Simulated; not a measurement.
# Sn4As4Na4, PBE: a self-consistent calculation at fixed positions

Program: an electronic-structure code (development build), plane waves with its own PAW datasets. The cell is strained, with displaced atoms. It was generated, and needn't be a real material.

## Input

Lengths are in Å, energies in eV and positions fractional. Keys for the starting density, mixing and convergence are left out.

```yaml
crystal:
  lattice:
    - [5.946244, 3.444908, -0.021475]
    - [-1.932419, 3.35889, -0.013381]
    - [1.995054, 3.349771, 11.434173]
  atoms:
    - { symbol: Sn, position: [0.292211, 0.324023, 0.36457] }
    - { symbol: Sn, position: [0.799385, 0.810274, 0.356957] }
    - { symbol: Sn, position: [0.054941, 0.033786, 0.855785] }
    - { symbol: Sn, position: [0.555731, 0.530319, 0.866523] }
    - { symbol: As, position: [0.42801, 0.80287, 0.463249] }
    - { symbol: As, position: [0.926585, 0.245129, 0.473874] }
    - { symbol: As, position: [0.327461, 0.051146, 0.983495] }
    - { symbol: As, position: [0.826455, 0.496811, 0.977896] }
    - { symbol: Na, position: [0.016448, 0.644094, 0.649437] }
    - { symbol: Na, position: [0.490485, 0.188529, 0.647964] }
    - { symbol: Na, position: [0.103869, 0.412059, 0.146678] }
    - { symbol: Na, position: [0.574368, 0.921656, 0.153935] }
kpoints:
  mp_grid: { grid: [3, 5, 2], shift: [0.5, 0.5, 0.0] }
magnetization:
  spin_polarized: false
scf:
  occupations: { method: fermi_dirac }
  lower_state_search: "off"
hamiltonian:
  pseudopotentials: { kind: paw }
  xc: pbe
basis:
  ecutwfc: 420
```

## Result

- Free energy: -49469.7394 eV per cell, -4122.4783 eV per atom (its zero depends on the PAW datasets)
- Energy extrapolated to zero smearing: -49469.7309 eV per cell
- Valence electrons: 152
- k-points at the start of the run: 16
- Spin: not polarised

Electrons near each atom are the smooth valence density's integral over a sphere (radii in Å: Sn 1.40, As 1.40, Na 1.40). The spheres may overlap, only waves up to 11 Å⁻¹ are summed, and the values aren't ionic charges.

| Atom | Electrons |
|---|---|
| Sn 1 | 12.44 |
| Sn 2 | 12.34 |
| Sn 3 | 12.28 |
| Sn 4 | 12.37 |
| As 5 | 14.28 |
| As 6 | 14.20 |
| As 7 | 14.20 |
| As 8 | 14.17 |
| Na 9 | 8.25 |
| Na 10 | 8.24 |
| Na 11 | 8.30 |
| Na 12 | 8.26 |

Long-wave Fourier components of the smooth valence density, as the integral over the cell of the density times exp(-iG·r), in electrons:

| h k l | d, Å | Re | Im |
|---|---|---|---|
| 0 0 1 | 11.451 | 0.29 | -2.34 |
| 1 0 0 | 6.593 | -0.43 | -2.59 |
| 1 0 1 | 6.571 | -1.45 | 2.31 |
| 0 0 2 | 5.726 | 32.2 | 32.1 |
| 1 0 -1 | 5.123 | -0.77 | -1.37 |
| 1 0 2 | 5.092 | -3.16 | -0.12 |
| 0 1 0 | 3.825 | 1.20 | -5.74 |
| 1 0 -2 | 3.822 | 1.70 | 0.38 |
| 0 0 3 | 3.817 | 2.49 | -4.04 |
| 0 1 1 | 3.816 | -1.19 | -5.04 |
| 1 0 3 | 3.800 | -4.85 | -0.34 |
| 0 1 -1 | 3.465 | -5.58 | -0.42 |
| 0 1 2 | 3.446 | 0.01 | -3.93 |
| 2 0 1 | 3.436 | -3.15 | 4.58 |

This state isn't known to be the ground state.
